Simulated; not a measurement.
# TaC, PBE: a self-consistent calculation at fixed positions

Program: an electronic-structure code (development build), plane waves with its own PAW datasets. The cell matches entry 1010654 of the Crystallography Open Database, at 1.011 times its volume per atom.

## Input

Lengths are in Å, energies in eV and positions fractional. Keys for the starting density, mixing and convergence are left out.

```yaml
crystal:
  lattice:
    - [0.0, 2.231348, 2.231348]
    - [2.231348, 0.0, 2.231348]
    - [2.231348, 2.231348, 0.0]
  atoms:
    - { symbol: Ta, position: [0.0, 0.0, 0.0] }
    - { symbol: C, position: [0.5, 0.5, 0.5] }
kpoints:
  mp_grid: { grid: [7, 7, 7], shift: [0.0, 0.0, 0.0] }
magnetization:
  spin_polarized: false
scf:
  occupations: { method: fermi_dirac }
  lower_state_search: "off"
hamiltonian:
  pseudopotentials: { kind: paw }
  xc: pbe
basis:
  ecutwfc: 420
```

## Result

- Free energy: -10184.3970 eV per cell, -5092.1985 eV per atom (its zero depends on the PAW datasets)
- Energy extrapolated to zero smearing: -10184.3887 eV per cell
- Valence electrons: 17
- k-points at the start of the run: 20
- Spin: not polarised

Electrons near each atom are the smooth valence density's integral over a sphere (radii in Å: Ta 1.40, C 1.06). The spheres may overlap, only waves up to 11 Å⁻¹ are summed, and the values aren't ionic charges.

| Atom | Electrons |
|---|---|
| Ta 1 | 11.58 |
| C 2 | 4.08 |

Long-wave Fourier components of the smooth valence density, as its integral over the cell times exp(-iG·r), in electrons:

| h k l | d, Å | Re | Im |
|---|---|---|---|
| 0 0 1 | 2.576 | 3.35 | 0.00 |
| 0 1 0 | 2.576 | 3.35 | 0.00 |
| 1 0 0 | 2.576 | 3.35 | 0.00 |
| 1 1 1 | 2.576 | 3.35 | 0.00 |
| 0 1 1 | 2.231 | 5.83 | 0.00 |
| 1 0 1 | 2.231 | 5.83 | 0.00 |
| 1 1 0 | 2.231 | 5.83 | 0.00 |
| 0 1 -1 | 1.578 | 2.43 | 0.00 |
| 1 0 -1 | 1.578 | 2.43 | 0.00 |
| 1 1 2 | 1.578 | 2.43 | 0.00 |
| 1 2 1 | 1.578 | 2.43 | 0.00 |
| 1 -1 0 | 1.578 | 2.43 | 0.00 |
| 2 1 1 | 1.578 | 2.43 | 0.00 |
| 0 1 2 | 1.346 | 0.76 | 0.00 |

This state isn't known to be the ground state.
